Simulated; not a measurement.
# La2F8Tb2, r2SCAN +U: a self-consistent calculation at fixed positions

Program: an electronic-structure code (development build), plane waves with its own PAW datasets. The cell is a known structure type with other elements put in, at an estimated volume. It was generated, and needn't be a real material.

## Input

Lengths are in Å, energies in eV and positions fractional. Keys for the starting density, mixing and convergence are left out.

```yaml
crystal:
  lattice:
    - [3.985627, 6.215422, 0.0]
    - [3.985627, -6.215422, 0.0]
    - [3.76527, 0.0, -4.318946]
  atoms:
    - { symbol: La, position: [0.10545, 0.89455, 0.75] }
    - { symbol: La, position: [0.89455, 0.10545, 0.25] }
    - { symbol: F, position: [0.7884, 0.7234, 0.2032] }
    - { symbol: F, position: [0.2766, 0.2116, 0.2968] }
    - { symbol: F, position: [0.2116, 0.2766, 0.7968] }
    - { symbol: F, position: [0.7234, 0.7884, 0.7032] }
    - { symbol: F, position: [0.0534, 0.6358, 0.6583] }
    - { symbol: F, position: [0.3642, 0.9466, 0.8417] }
    - { symbol: F, position: [0.9466, 0.3642, 0.3417] }
    - { symbol: F, position: [0.6358, 0.0534, 0.1583] }
    - { symbol: Tb, position: [0.62886, 0.37114, 0.75] }
    - { symbol: Tb, position: [0.37114, 0.62886, 0.25] }
kpoints:
  mp_grid: { grid: [4, 4, 4], shift: [0.5, 0.5, 0.5] }
magnetization:
  spin_polarized: false
scf:
  occupations: { method: fermi_dirac }
hamiltonian:
  pseudopotentials: { kind: paw }
  xc: r2scan
  hubbard:
    projectors: all-electron-ortho-atomic
    sites: [{ species: La, l: f, u_eff: 1.23 }]
basis:
  ecutwfc: 500
```

## Result

- Free energy: -38927.6069 eV per cell, -3243.9672 eV per atom (its zero depends on the PAW datasets)
- Energy extrapolated to zero smearing: -38927.2794 eV per cell
- Valence electrons: 116
- k-points at the start of the run: 20
- Spin: not polarised

Electrons near each atom are the smooth valence density's integral over a sphere (radii in Å: La 1.40, F 0.96, Tb 1.40). The spheres may overlap, only waves up to 11 Å⁻¹ are summed, and the values aren't ionic charges.

| Atom | Electrons |
|---|---|
| La 1 | 8.57 |
| La 2 | 8.57 |
| F 3 | 6.77 |
| F 4 | 6.77 |
| F 5 | 6.77 |
| F 6 | 6.77 |
| F 7 | 6.79 |
| F 8 | 6.79 |
| F 9 | 6.79 |
| F 10 | 6.79 |
| Tb 11 | 16.78 |
| Tb 12 | 16.78 |

Eigenvalues of the Hubbard occupation matrices (for one spin):

- La 1 4f: 0.01 0.01 0.01 0.02 0.02 0.03 0.05
- La 2 4f: 0.01 0.01 0.01 0.02 0.02 0.03 0.05

Long-wave Fourier components of the smooth valence density, as its integral over the cell times exp(-iG·r), in electrons:

| h k l | d, Å | Re | Im |
|---|---|---|---|
| 1 -1 0 | 6.215 | 3.72 | 0.00 |
| 0 1 0 | 5.410 | -5.07 | 0.00 |
| 1 0 0 | 5.410 | -5.07 | 0.00 |
| 0 1 1 | 5.189 | 11.4 | 0.00 |
| 1 0 1 | 5.189 | -11.4 | 0.00 |
| 1 -1 1 | 3.547 | 37.0 | 0.00 |
| 1 -1 -1 | 3.547 | -37.0 | 0.00 |
| 1 -2 0 | 3.411 | 7.08 | 0.00 |
| 2 -1 0 | 3.411 | 7.08 | 0.00 |
| 1 -2 -1 | 3.354 | 4.61 | 0.00 |
| 2 -1 1 | 3.354 | -4.61 | 0.00 |
| 0 2 1 | 3.352 | -34.1 | 0.00 |
| 2 0 1 | 3.352 | 34.1 | 0.00 |
| 2 -2 0 | 3.108 | -4.99 | 0.00 |

This state isn't known to be the ground state.
